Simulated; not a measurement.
# Mn2Cl6Rb2, BLYP: a self-consistent calculation at fixed positions

Program: an electronic-structure code (development build), plane waves with its own PAW datasets. The cell is a known structure type with other elements put in, at an estimated volume. It was generated, and needn't be a real material.

## Input

Lengths are in Å, energies in eV and positions fractional. Keys for the starting density, mixing and convergence are left out.

```yaml
crystal:
  lattice:
    - [3.604901, 6.243871, 0.0]
    - [-3.604901, 6.243871, 0.0]
    - [0.0, 0.0, 6.169691]
  atoms:
    - { symbol: Mn, position: [0.0, 0.0, 0.0] }
    - { symbol: Mn, position: [0.0, 0.0, 0.5] }
    - { symbol: Cl, position: [0.153, 0.153, 0.25] }
    - { symbol: Cl, position: [0.847, 0.306, 0.75] }
    - { symbol: Cl, position: [0.694, 0.153, 0.25] }
    - { symbol: Cl, position: [0.847, 0.847, 0.75] }
    - { symbol: Cl, position: [0.153, 0.694, 0.25] }
    - { symbol: Cl, position: [0.306, 0.847, 0.75] }
    - { symbol: Rb, position: [0.3333, 0.3334, 0.75] }
    - { symbol: Rb, position: [0.6666, 0.6667, 0.25] }
kpoints:
  mp_grid: { grid: [3, 3, 3], shift: [0.0, 0.0, 0.5] }
magnetization:
  spin_polarized: false
scf:
  occupations: { method: fermi_dirac }
  lower_state_search: "off"
hamiltonian:
  pseudopotentials: { kind: paw }
  xc: blyp
basis:
  ecutwfc: 420
```

## Result

- Free energy: -20890.5949 eV per cell, -2089.0595 eV per atom (its zero depends on the PAW datasets)
- Energy extrapolated to zero smearing: -20890.4343 eV per cell
- Valence electrons: 90
- k-points at the start of the run: 8
- Spin: not polarised

Electrons near each atom are the smooth valence density's integral over a sphere (radii in Å: Mn 1.40, Cl 1.28, Rb 1.40). The spheres may overlap, only waves up to 11 Å⁻¹ are summed, and the values aren't ionic charges.

| Atom | Electrons |
|---|---|
| Mn 1 | 14.30 |
| Mn 2 | 14.30 |
| Cl 3 | 6.23 |
| Cl 4 | 6.22 |
| Cl 5 | 6.22 |
| Cl 6 | 6.23 |
| Cl 7 | 6.22 |
| Cl 8 | 6.22 |
| Rb 9 | 7.42 |
| Rb 10 | 7.42 |

Long-wave Fourier components of the smooth valence density, as its integral over the cell times exp(-iG·r), in electrons:

| h k l | d, Å | Re | Im |
|---|---|---|---|
| 0 1 0 | 6.244 | 29.5 | 0.00 |
| 1 0 0 | 6.244 | 29.5 | 0.00 |
| 1 1 0 | 6.244 | 29.5 | 0.00 |
| 0 1 1 | 4.389 | 3.09 | 0.00 |
| 0 1 -1 | 4.389 | -3.09 | 0.00 |
| 1 0 1 | 4.389 | 3.09 | 0.00 |
| 1 0 -1 | 4.389 | -3.09 | 0.00 |
| 1 1 1 | 4.389 | -3.09 | 0.00 |
| 1 1 -1 | 4.389 | 3.09 | 0.00 |
| 1 -1 0 | 3.605 | 24.7 | 0.01 |
| 1 2 0 | 3.605 | 24.6 | 0.00 |
| 2 1 0 | 3.605 | 24.6 | 0.00 |
| 0 2 0 | 3.122 | 6.06 | 0.00 |
| 2 0 0 | 3.122 | 6.06 | 0.00 |

This state isn't known to be the ground state.
